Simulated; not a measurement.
# Ge2Te2Zr2, r2SCAN: a self-consistent calculation at fixed positions

Program: an electronic-structure code (development build), plane waves with its own PAW datasets. The cell matches entry 1527645 of the Crystallography Open Database, at 0.997 times its volume per atom.

## Input

Lengths are in Å, energies in eV and positions fractional. Keys for the starting density, mixing and convergence are left out.

```yaml
crystal:
  lattice:
    - [3.862564, 0.0, 0.0]
    - [0.0, 3.862564, 0.0]
    - [0.0, 0.0, 8.591357]
  atoms:
    - { symbol: Ge, position: [0.0, 0.0, 0.0] }
    - { symbol: Ge, position: [0.5, 0.5, 0.0] }
    - { symbol: Te, position: [0.0, 0.5, 0.628] }
    - { symbol: Te, position: [0.5, 0.0, 0.372] }
    - { symbol: Zr, position: [0.0, 0.5, 0.249] }
    - { symbol: Zr, position: [0.5, 0.0, 0.751] }
kpoints:
  mp_grid: { grid: [5, 5, 2], shift: [0.5, 0.5, 0.5] }
magnetization:
  spin_polarized: false
scf:
  occupations: { method: fermi_dirac }
  lower_state_search: "off"
hamiltonian:
  pseudopotentials: { kind: paw }
  xc: r2scan
basis:
  ecutwfc: 500
```

## Result

- Free energy: -30990.7074 eV per cell, -5165.1179 eV per atom (its zero depends on the PAW datasets)
- Energy extrapolated to zero smearing: -30990.6778 eV per cell
- Valence electrons: 84
- k-points at the start of the run: 6
- Spin: not polarised

Electrons near each atom are the smooth valence density's integral over a sphere (radii in Å: Ge 1.40, Te 1.40, Zr 1.40). The spheres may overlap, only waves up to 11 Å⁻¹ are summed, and the values aren't ionic charges.

| Atom | Electrons |
|---|---|
| Ge 1 | 13.07 |
| Ge 2 | 13.07 |
| Te 3 | 14.34 |
| Te 4 | 14.34 |
| Zr 5 | 10.02 |
| Zr 6 | 10.02 |

Long-wave Fourier components of the smooth valence density, as its integral over the cell times exp(-iG·r), in electrons:

| h k l | d, Å | Re | Im |
|---|---|---|---|
| 0 0 1 | 8.591 | 6.11 | 0.00 |
| 0 0 2 | 4.296 | 5.64 | 0.00 |
| 0 1 1 | 3.523 | 0.00 | -1.47 |
| 0 1 -1 | 3.523 | 0.00 | 1.47 |
| 1 0 1 | 3.523 | 0.00 | 1.47 |
| 1 0 -1 | 3.523 | 0.00 | -1.47 |
| 0 1 2 | 2.872 | 0.00 | 18.3 |
| 0 1 -2 | 2.872 | 0.00 | -18.3 |
| 1 0 2 | 2.872 | 0.00 | -18.3 |
| 1 0 -2 | 2.872 | 0.00 | 18.3 |
| 0 0 3 | 2.864 | 31.9 | 0.00 |
| 1 1 0 | 2.731 | -9.35 | 0.00 |
| 1 -1 0 | 2.731 | -9.35 | 0.00 |
| 1 1 1 | 2.603 | 29.1 | 0.00 |

This state isn't known to be the ground state.
